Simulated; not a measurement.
# BaPtGe3, PBE: a self-consistent calculation at fixed positions

Program: an electronic-structure code (development build), plane waves with its own PAW datasets. The cell is disordered. It was generated, and needn't be a real material.

## Input

Lengths are in Å, energies in eV and positions fractional. Keys for the starting density, mixing and convergence are left out.

```yaml
crystal:
  lattice:
    - [4.757913, -0.68007, 0.249036]
    - [0.364862, 4.448161, -0.129071]
    - [-0.090766, -1.537916, 5.375215]
  atoms:
    - { symbol: Ba, position: [0.879904, 0.169532, 0.037955] }
    - { symbol: Pt, position: [0.366667, 0.488737, 0.410664] }
    - { symbol: Ge, position: [0.406583, 0.091013, 0.668486] }
    - { symbol: Ge, position: [0.354645, 0.721332, 0.032692] }
    - { symbol: Ge, position: [0.850786, 0.53153, 0.610715] }
kpoints:
  mp_grid: { grid: [4, 4, 4], shift: [0.0, 0.0, 0.5] }
magnetization:
  spin_polarized: false
scf:
  occupations: { method: fermi_dirac }
  lower_state_search: "off"
hamiltonian:
  pseudopotentials: { kind: paw }
  xc: pbe
basis:
  ecutwfc: 420
```

## Result

- Free energy: -31357.9968 eV per cell, -6271.5994 eV per atom (its zero depends on the PAW datasets)
- Energy extrapolated to zero smearing: -31357.9511 eV per cell
- Valence electrons: 70
- k-points at the start of the run: 32
- Spin: not polarised

Electrons near each atom are the smooth valence density's integral over a sphere (radii in Å: Ba 1.40, Pt 1.40, Ge 1.40). The spheres may overlap, only waves up to 11 Å⁻¹ are summed, and the values aren't ionic charges.

| Atom | Electrons |
|---|---|
| Ba 1 | 7.55 |
| Pt 2 | 17.02 |
| Ge 3 | 12.77 |
| Ge 4 | 12.71 |
| Ge 5 | 12.78 |

Long-wave Fourier components of the smooth valence density, as its integral over the cell times exp(-iG·r), in electrons:

| h k l | d, Å | Re | Im |
|---|---|---|---|
| 0 0 1 | 5.320 | -9.58 | 6.21 |
| 1 0 0 | 4.796 | -15.3 | -12.9 |
| 0 1 0 | 4.251 | -14.7 | 1.34 |
| 0 1 -1 | 3.949 | 11.1 | 0.20 |
| 1 0 1 | 3.667 | -2.77 | 0.53 |
| 1 0 -1 | 3.466 | 9.49 | -2.43 |
| 1 -1 0 | 3.249 | -7.59 | 0.98 |
| 1 -1 1 | 3.177 | 11.1 | 6.44 |
| 1 1 0 | 3.118 | 1.98 | -3.54 |
| 1 1 -1 | 2.934 | 8.18 | 11.4 |
| 0 1 1 | 2.921 | 16.1 | 14.7 |
| 0 0 2 | 2.660 | 11.7 | -12.5 |
| 0 1 -2 | 2.639 | -10.4 | 14.9 |
| 1 1 1 | 2.498 | 20.4 | -22.5 |

This state isn't known to be the ground state.
